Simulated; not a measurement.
# Se6Ge2N2, r2SCAN: a self-consistent calculation at fixed positions

Program: an electronic-structure code (development build), plane waves with its own PAW datasets. The cell is a known structure type with other elements put in, at an estimated volume, with no exact symmetry. It was generated, and needn't be a real material.

## Input

Lengths are in Å, energies in eV and positions fractional. Keys for the starting density, mixing and convergence are left out.

```yaml
crystal:
  lattice:
    - [6.38904182, -0.00284446, 0.00402089]
    - [-0.00284446, 6.3703586, -0.00867014]
    - [0.00300105, -0.00647188, 4.75062076]
  atoms:
    - { symbol: Se, position: [0.190783, 0.696868, 0.066136] }
    - { symbol: Se, position: [0.697843, 0.793319, 0.934819] }
    - { symbol: Se, position: [0.793084, 0.291971, 0.068039] }
    - { symbol: Se, position: [0.27824, 0.189464, 0.939385] }
    - { symbol: Ge, position: [0.016232, 0.491207, 0.54488] }
    - { symbol: Ge, position: [0.486596, 0.009584, 0.465139] }
    - { symbol: Se, position: [0.982866, 0.999263, 0.508881] }
    - { symbol: Se, position: [0.48559, 0.491171, 0.473774] }
    - { symbol: "N", position: [0.985115, 0.98231, 0.994178] }
    - { symbol: "N", position: [0.496614, 0.502751, 0.995347] }
kpoints:
  mp_grid: { grid: [3, 3, 4], shift: [0.0, 0.0, 0.5] }
magnetization:
  spin_polarized: false
scf:
  occupations: { method: fermi_dirac, width: 0.0858 }
  lower_state_search: "off"
hamiltonian:
  pseudopotentials: { kind: paw }
  xc: r2scan
basis:
  ecutwfc: 500
```

## Result

- Free energy: -42233.9787 eV per cell, -4223.3979 eV per atom (its zero depends on the PAW datasets)
- Energy extrapolated to zero smearing: -42233.8786 eV per cell
- Valence electrons: 134
- k-points at the start of the run: 18
- Spin: not polarised

Electrons near each atom are the smooth valence density's integral over a sphere (radii in Å: Se 1.40, Ge 1.40, N 1.02). The spheres may overlap, only waves up to 11 Å⁻¹ are summed, and the values aren't ionic charges.

| Atom | Electrons |
|---|---|
| Se 1 | 14.80 |
| Se 2 | 14.82 |
| Se 3 | 14.77 |
| Se 4 | 14.79 |
| Ge 5 | 12.35 |
| Ge 6 | 12.33 |
| Se 7 | 14.76 |
| Se 8 | 14.76 |
| N 9 | 4.57 |
| N 10 | 4.51 |

Long-wave Fourier components of the smooth valence density, as its integral over the cell times exp(-iG·r), in electrons:

| h k l | d, Å | Re | Im |
|---|---|---|---|
| 1 0 0 | 6.389 | 1.84 | -1.83 |
| 0 1 0 | 6.370 | 0.72 | -1.39 |
| 0 0 1 | 4.751 | 8.50 | -1.11 |
| 1 -1 0 | 4.513 | 7.46 | 2.10 |
| 1 1 0 | 4.509 | 6.57 | 2.93 |
| 1 0 1 | 3.814 | 1.46 | 4.20 |
| 0 1 -1 | 3.813 | 1.12 | -0.96 |
| 1 0 -1 | 3.810 | 1.47 | -0.77 |
| 0 1 1 | 3.803 | -0.49 | 5.74 |
| 1 -1 1 | 3.277 | -1.02 | 13.5 |
| 1 1 -1 | 3.272 | -1.97 | 14.2 |
| 1 1 1 | 3.269 | 1.40 | -21.5 |
| 1 -1 -1 | 3.267 | 1.41 | -16.7 |
| 2 0 0 | 3.195 | 10.7 | 0.08 |

This state isn't known to be the ground state.
